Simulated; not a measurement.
# S4Ag2Cu2LuK, r2SCAN: a self-consistent calculation at fixed positions

Program: an electronic-structure code (development build), plane waves with its own PAW datasets. The cell is a stack of two films. It was generated, and needn't be a real material.

## Input

Lengths are in Å, energies in eV and positions fractional. Keys for the starting density, mixing and convergence are left out.

```yaml
crystal:
  lattice:
    - [4.014944, 0.029756, 0.072197]
    - [-1.897828, 3.478499, -0.083601]
    - [0.295664, -0.228731, 16.281791]
  atoms:
    - { symbol: S, position: [0.395225, 0.585342, 0.184384] }
    - { symbol: S, position: [0.818859, 0.187589, 0.432575] }
    - { symbol: Ag, position: [0.591042, 0.398472, 0.300901] }
    - { symbol: Ag, position: [0.612934, 0.378778, 0.061578] }
    - { symbol: Cu, position: [0.050594, 0.957562, 0.1788] }
    - { symbol: Cu, position: [0.12901, 0.834167, 0.443473] }
    - { symbol: Lu, position: [0.547297, 0.209402, 0.674545] }
    - { symbol: K, position: [0.908117, 0.92004, 0.899389] }
    - { symbol: S, position: [0.237275, 0.562736, 0.762986] }
    - { symbol: S, position: [0.90226, 0.88341, 0.58409] }
kpoints:
  mp_grid: { grid: [5, 5, 2], shift: [0.0, 0.5, 0.0] }
magnetization:
  spin_polarized: false
scf:
  occupations: { method: methfessel_paxton, width: 0.0223 }
  lower_state_search: "off"
hamiltonian:
  pseudopotentials: { kind: paw }
  xc: r2scan
basis:
  ecutwfc: 500
```

## Result

- Free energy: -48386.1447 eV per cell, -4838.6145 eV per atom (its zero depends on the PAW datasets)
- Energy extrapolated to zero smearing: -48386.1447 eV per cell
- Valence electrons: 134
- k-points at the start of the run: 26
- Spin: not polarised

Electrons near each atom are the smooth valence density's integral over a sphere (radii in Å: S 1.32, Ag 1.40, Cu 1.40, Lu 1.40, K 1.40). The spheres may overlap, only waves up to 11 Å⁻¹ are summed, and the values aren't ionic charges.

| Atom | Electrons |
|---|---|
| S 1 | 5.55 |
| S 2 | 5.32 |
| Ag 3 | 18.01 |
| Ag 4 | 17.98 |
| Cu 5 | 18.62 |
| Cu 6 | 18.52 |
| Lu 7 | 22.77 |
| K 8 | 7.84 |
| S 9 | 5.42 |
| S 10 | 5.38 |

Long-wave Fourier components of the smooth valence density, as its integral over the cell times exp(-iG·r), in electrons:

| h k l | d, Å | Re | Im |
|---|---|---|---|
| 0 0 1 | 16.269 | -9.83 | -20.2 |
| 0 0 2 | 8.134 | -13.1 | -19.3 |
| 0 0 3 | 5.423 | 7.14 | -16.2 |
| 0 0 4 | 4.067 | -6.95 | 27.7 |
| 1 0 0 | 3.538 | -8.15 | 8.69 |
| 0 1 0 | 3.491 | 8.88 | -13.5 |
| 1 0 1 | 3.471 | -4.91 | -2.37 |
| 1 0 -1 | 3.444 | 0.24 | 20.4 |
| 0 1 -1 | 3.434 | -18.3 | -10.4 |
| 1 -1 0 | 3.420 | 11.5 | -57.0 |
| 0 1 1 | 3.394 | -0.21 | 0.35 |
| 1 -1 1 | 3.377 | 2.23 | -11.8 |
| 1 -1 -1 | 3.316 | 32.8 | 28.8 |
| 1 0 2 | 3.267 | 20.7 | 14.6 |

This state isn't known to be the ground state.
